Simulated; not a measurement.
# DyRu2Si2, PBE: a self-consistent calculation at fixed positions

Program: an electronic-structure code (development build), plane waves with its own PAW datasets. The cell is strained, with displaced atoms. It was generated, and needn't be a real material.

## Input

Lengths are in Å, energies in eV and positions fractional. Keys for the starting density, mixing and convergence are left out.

```yaml
crystal:
  lattice:
    - [0.086011, 4.110895, -0.101263]
    - [4.077996, 0.086011, -0.001321]
    - [2.083506, 2.213664, -4.815148]
  atoms:
    - { symbol: Dy, position: [0.024667, 0.939394, 0.001638], spin: 5, spin_axis: [0.36588, 0.38874, -0.84558] }
    - { symbol: Ru, position: [0.73451, 0.191244, 0.556819], spin: -2, spin_axis: [0.36588, 0.38874, -0.84558] }
    - { symbol: Ru, position: [0.317796, 0.738098, 0.467447], spin: 2, spin_axis: [0.36588, 0.38874, -0.84558] }
    - { symbol: Si, position: [0.343892, 0.334854, 0.254402] }
    - { symbol: Si, position: [0.673001, 0.616254, 0.675236] }
kpoints:
  mp_grid: { grid: [5, 5, 4], shift: [0.5, 0.5, 0.0] }
magnetization:
  noncollinear: true
  spin_orbit: false
scf:
  occupations: { method: fermi_dirac }
hamiltonian:
  pseudopotentials: { kind: paw }
  xc: pbe
basis:
  ecutwfc: 420
```

## Result

- Free energy: -23636.5272 eV per cell, -4727.3054 eV per atom (its zero depends on the PAW datasets)
- Energy extrapolated to zero smearing: -23636.4355 eV per cell
- Valence electrons: 60
- k-points at the start of the run: 51
- Spin: spinor wavefunctions
- Total spin moment of the cell: about (1.8, 1.9, -4.0) μB

Electrons near each atom are the smooth valence density's integral over a sphere (radii in Å: Dy 1.40, Ru 1.40, Si 1.40). The spheres may overlap, only waves up to 11 Å⁻¹ are summed, and the values aren't ionic charges. The spin moments are the program's own, under a smooth weight round each atom that overlaps its neighbours', so an atom can show some of a neighbour's spin and they needn't add up to the total.

| Atom | Electrons | Spin moment (x, y, z), μB |
|---|---|---|
| Dy 1 | 17.86 | 1.67, 1.78, -3.87 |
| Ru 2 | 15.84 | 0.01, 0.01, -0.01 |
| Ru 3 | 15.74 | 0.00, 0.00, -0.01 |
| Si 4 | 3.95 | 0.00, 0.00, 0.00 |
| Si 5 | 4.88 | 0.00, 0.00, 0.00 |

Long-wave Fourier components of the smooth valence density, as its integral over the cell times exp(-iG·r), in electrons:

| h k l | d, Å | Re | Im |
|---|---|---|---|
| 0 0 1 | 4.760 | -9.97 | 1.49 |
| 1 0 1 | 3.838 | 11.4 | -2.78 |
| 0 1 0 | 3.748 | 14.5 | 5.81 |
| 0 1 1 | 3.745 | 14.6 | 4.91 |
| 1 0 0 | 3.704 | 6.51 | -1.14 |
| 1 1 1 | 2.955 | -4.90 | 3.79 |
| 1 -1 0 | 2.833 | -4.78 | 0.40 |
| 1 0 2 | 2.572 | 16.6 | -3.04 |
| 1 1 2 | 2.550 | 26.7 | 0.58 |
| 0 1 -1 | 2.505 | 4.76 | 2.18 |
| 0 1 2 | 2.503 | 4.65 | 3.98 |
| 1 1 0 | 2.472 | 24.5 | 3.12 |
| 1 -1 1 | 2.472 | 22.9 | -12.5 |
| 1 0 -1 | 2.453 | 19.5 | -2.54 |

This state isn't known to be the ground state. An open f shell has many self-consistent states, and a run often ends in a higher one.
